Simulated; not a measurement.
# BeBrO3, r2SCAN with spin-orbit coupling: a self-consistent calculation at fixed positions

Program: an electronic-structure code (development build), plane waves with its own PAW datasets. The cell is a known structure type with other elements put in, at an estimated volume. It was generated, and needn't be a real material.

## Input

Lengths are in Å, energies in eV and positions fractional. Keys for the starting density, mixing and convergence are left out.

```yaml
crystal:
  lattice:
    - [3.907047, 0.0, 0.0]
    - [0.272544, 3.897526, 0.0]
    - [0.272544, 0.254149, 3.889238]
  atoms:
    - { symbol: Be, position: [0.0, 0.0, 0.0] }
    - { symbol: Br, position: [0.5, 0.5, 0.5] }
    - { symbol: O, position: [0.58, 0.58, 0.125] }
    - { symbol: O, position: [0.125, 0.58, 0.58] }
    - { symbol: O, position: [0.58, 0.125, 0.58] }
kpoints:
  mp_grid: { grid: [5, 5, 5], shift: [0.0, 0.0, 0.0] }
magnetization:
  noncollinear: true
  spin_orbit: true
scf:
  occupations: { method: fermi_dirac }
hamiltonian:
  pseudopotentials: { kind: paw_fr }
  xc: r2scan
basis:
  ecutwfc: 500
```

## Result

- Free energy: -4574.5659 eV per cell, -914.9132 eV per atom (its zero depends on the PAW datasets)
- Energy extrapolated to zero smearing: -4574.5304 eV per cell
- Valence electrons: 27
- k-points at the start of the run: 19
- Spin: spinor wavefunctions, with every site's spin moment under 0.01 μB

Electrons near each atom are the smooth valence density's integral over a sphere (radii in Å: Be 1.31, Br 1.40, O 0.95). The spheres may overlap, only waves up to 11 Å⁻¹ are summed, and the values aren't ionic charges.

| Atom | Electrons |
|---|---|
| Be 1 | 0.98 |
| Br 2 | 10.74 |
| O 3 | 6.03 |
| O 4 | 6.03 |
| O 5 | 6.03 |

Long-wave Fourier components of the smooth valence density, as its integral over the cell times exp(-iG·r), in electrons:

| h k l | d, Å | Re | Im |
|---|---|---|---|
| 1 0 0 | 3.889 | -8.27 | 1.34 |
| 0 0 1 | 3.889 | -8.27 | 1.34 |
| 0 1 0 | 3.889 | -8.27 | 1.34 |
| 0 1 1 | 2.844 | 2.36 | 4.38 |
| 1 0 1 | 2.844 | 2.36 | 4.38 |
| 1 1 0 | 2.844 | 2.36 | 4.38 |
| 0 1 -1 | 2.665 | -1.66 | 0.00 |
| 1 -1 0 | 2.665 | -1.66 | 0.00 |
| 1 0 -1 | 2.665 | -1.66 | 0.00 |
| 1 1 1 | 2.408 | -3.79 | -10.9 |
| 1 -1 1 | 2.198 | 7.11 | -5.58 |
| 1 -1 -1 | 2.198 | 7.11 | 5.58 |
| 1 1 -1 | 2.198 | 7.11 | -5.58 |
| 2 0 0 | 1.945 | 3.78 | -8.18 |

A later search on this cell and these settings reached a state 74 meV per atom lower, so the state above isn't the ground state.
